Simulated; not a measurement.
# Ru8Al4Nb4, r2SCAN: a self-consistent calculation at fixed positions

Program: an electronic-structure code (development build), plane waves with its own PAW datasets. The cell is a slab in vacuum. It was generated, and needn't be a real material.

## Input

Lengths are in Å, energies in eV and positions fractional. Keys for the starting density, mixing and convergence are left out.

```yaml
crystal:
  lattice:
    - [4.354773, 0.0, 0.0]
    - [-2.174965, 3.770488, 0.0]
    - [0.0, 0.0, 30.42862638]
  atoms:
    - { symbol: Ru, position: [0.53943, 0.45968, 0.34032199] }
    - { symbol: Ru, position: [0.211791, 0.790082, 0.45569442] }
    - { symbol: Ru, position: [0.844635, 0.114295, 0.57027399] }
    - { symbol: Ru, position: [0.507335, 0.456725, 0.68798063] }
    - { symbol: Ru, position: [0.201819, 0.771857, 0.27934222] }
    - { symbol: Ru, position: [0.905871, 0.144561, 0.39798556] }
    - { symbol: Ru, position: [0.524979, 0.46458, 0.51584226] }
    - { symbol: Ru, position: [0.192658, 0.802339, 0.62967246] }
    - { symbol: Al, position: [0.878431, 0.107043, 0.31009447] }
    - { symbol: Al, position: [0.521172, 0.432033, 0.42617809] }
    - { symbol: Al, position: [0.192588, 0.810699, 0.54495461] }
    - { symbol: Al, position: [0.885327, 0.166512, 0.65612387] }
    - { symbol: Nb, position: [0.218772, 0.82188, 0.36659849] }
    - { symbol: Nb, position: [0.890928, 0.127354, 0.48195583] }
    - { symbol: Nb, position: [0.569841, 0.48256, 0.59968112] }
    - { symbol: Nb, position: [0.185419, 0.791685, 0.72065778] }
kpoints:
  mp_grid: { grid: [5, 5, 1], shift: [0.0, 0.0, 0.0] }
magnetization:
  spin_polarized: false
scf:
  occupations: { method: fermi_dirac }
  lower_state_search: "off"
hamiltonian:
  pseudopotentials: { kind: paw }
  xc: r2scan
efield:
  axis: 3
  dipole_correction: true
  amplitude: 0.075
basis:
  ecutwfc: 500
```

## Result

- Free energy: -67545.3866 eV per cell, -4221.5867 eV per atom (its zero depends on the PAW datasets)
- Energy extrapolated to zero smearing: -67545.2641 eV per cell
- Valence electrons: 192
- k-points at the start of the run: 13
- Spin: not polarised

Electrons near each atom are the smooth valence density's integral over a sphere (radii in Å: Ru 1.40, Al 1.40, Nb 1.40). The spheres may overlap, only waves up to 11 Å⁻¹ are summed, and the values aren't ionic charges.

| Atom | Electrons |
|---|---|
| Ru 1 | 15.30 |
| Ru 2 | 15.41 |
| Ru 3 | 15.47 |
| Ru 4 | 15.25 |
| Ru 5 | 14.90 |
| Ru 6 | 15.46 |
| Ru 7 | 15.41 |
| Ru 8 | 15.40 |
| Al 9 | 2.31 |
| Al 10 | 2.57 |
| Al 11 | 2.59 |
| Al 12 | 2.43 |
| Nb 13 | 11.54 |
| Nb 14 | 11.57 |
| Nb 15 | 11.64 |
| Nb 16 | 11.10 |

Long-wave Fourier components of the smooth valence density, as its integral over the cell times exp(-iG·r), in electrons:

| h k l | d, Å | Re | Im |
|---|---|---|---|
| 0 0 1 | 30.429 | -129 | 0.12 |
| 0 0 2 | 15.214 | 13.9 | 0.17 |
| 0 0 3 | 10.143 | 36.9 | -0.46 |
| 0 0 4 | 7.607 | -11.0 | -0.56 |
| 0 0 5 | 6.086 | -15.6 | 2.93 |
| 0 0 6 | 5.071 | 5.51 | -2.87 |
| 0 0 7 | 4.347 | 6.39 | -4.37 |
| 0 0 8 | 3.804 | 6.92 | 16.2 |
| 1 0 0 | 3.772 | -3.26 | -18.1 |
| 0 1 0 | 3.771 | -5.60 | 15.6 |
| 1 -1 0 | 3.770 | -3.31 | -13.5 |
| 1 0 1 | 3.744 | -4.28 | -7.28 |
| 1 0 -1 | 3.744 | 4.26 | 11.0 |
| 0 1 1 | 3.742 | 2.39 | -8.61 |

This state isn't known to be the ground state.
